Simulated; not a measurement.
# SnSb, a composed functional: a self-consistent calculation at fixed positions

Program: an electronic-structure code (development build), plane waves with its own PAW datasets. The cell is a known structure type with other elements put in, then strained and with its atoms displaced. It was generated, and needn't be a real material.

## Input

Lengths are in Å, energies in eV and positions fractional. Keys for the starting density, mixing and convergence are left out.

```yaml
crystal:
  lattice:
    - [-0.004709, 3.040556, 3.068929]
    - [3.055822, 0.006578, 3.057642]
    - [3.062367, 3.035814, 3.3e-05]
  atoms:
    - { symbol: Sn, position: [0.059244, 0.044998, 0.957358] }
    - { symbol: Sb, position: [0.453539, 0.481796, 0.588551] }
kpoints:
  mp_grid: { grid: [5, 5, 5], shift: [0.0, 0.0, 0.5] }
magnetization:
  spin_polarized: false
scf:
  occupations: { method: fermi_dirac }
  lower_state_search: "off"
hamiltonian:
  pseudopotentials: { kind: paw }
  xc: { exchange: slater, correlation: vwn5 }
basis:
  ecutwfc: 420
```

## Result

- Free energy: -12216.0711 eV per cell, -6108.0356 eV per atom (its zero depends on the PAW datasets)
- Energy extrapolated to zero smearing: -12216.0528 eV per cell
- Valence electrons: 29
- k-points at the start of the run: 63
- Spin: not polarised

Electrons near each atom are the smooth valence density's integral over a sphere (radii in Å: Sn 1.40, Sb 1.40). The spheres may overlap, only waves up to 11 Å⁻¹ are summed, and the values aren't ionic charges.

| Atom | Electrons |
|---|---|
| Sn 1 | 12.31 |
| Sb 2 | 13.21 |

Long-wave Fourier components of the smooth valence density, as its integral over the cell times exp(-iG·r), in electrons:

| h k l | d, Å | Re | Im |
|---|---|---|---|
| 1 0 0 | 3.533 | -1.02 | -6.23 |
| 1 1 1 | 3.526 | -1.38 | -1.98 |
| 0 0 1 | 3.526 | 0.39 | 7.71 |
| 0 1 0 | 3.516 | -1.11 | -3.69 |
| 1 1 0 | 3.063 | 14.9 | -1.46 |
| 0 1 1 | 3.061 | 16.4 | -3.98 |
| 1 0 1 | 3.035 | 16.8 | -3.20 |
| 1 0 -1 | 2.169 | 8.87 | 1.35 |
| 1 2 1 | 2.161 | 10.9 | -3.79 |
| 2 1 1 | 2.160 | 10.5 | -3.05 |
| 1 1 2 | 2.156 | 10.6 | -4.82 |
| 1 -1 0 | 2.155 | 12.0 | 0.61 |
| 0 1 -1 | 2.152 | 9.84 | 0.94 |
| 2 1 0 | 1.849 | -1.64 | -7.33 |

This state isn't known to be the ground state.
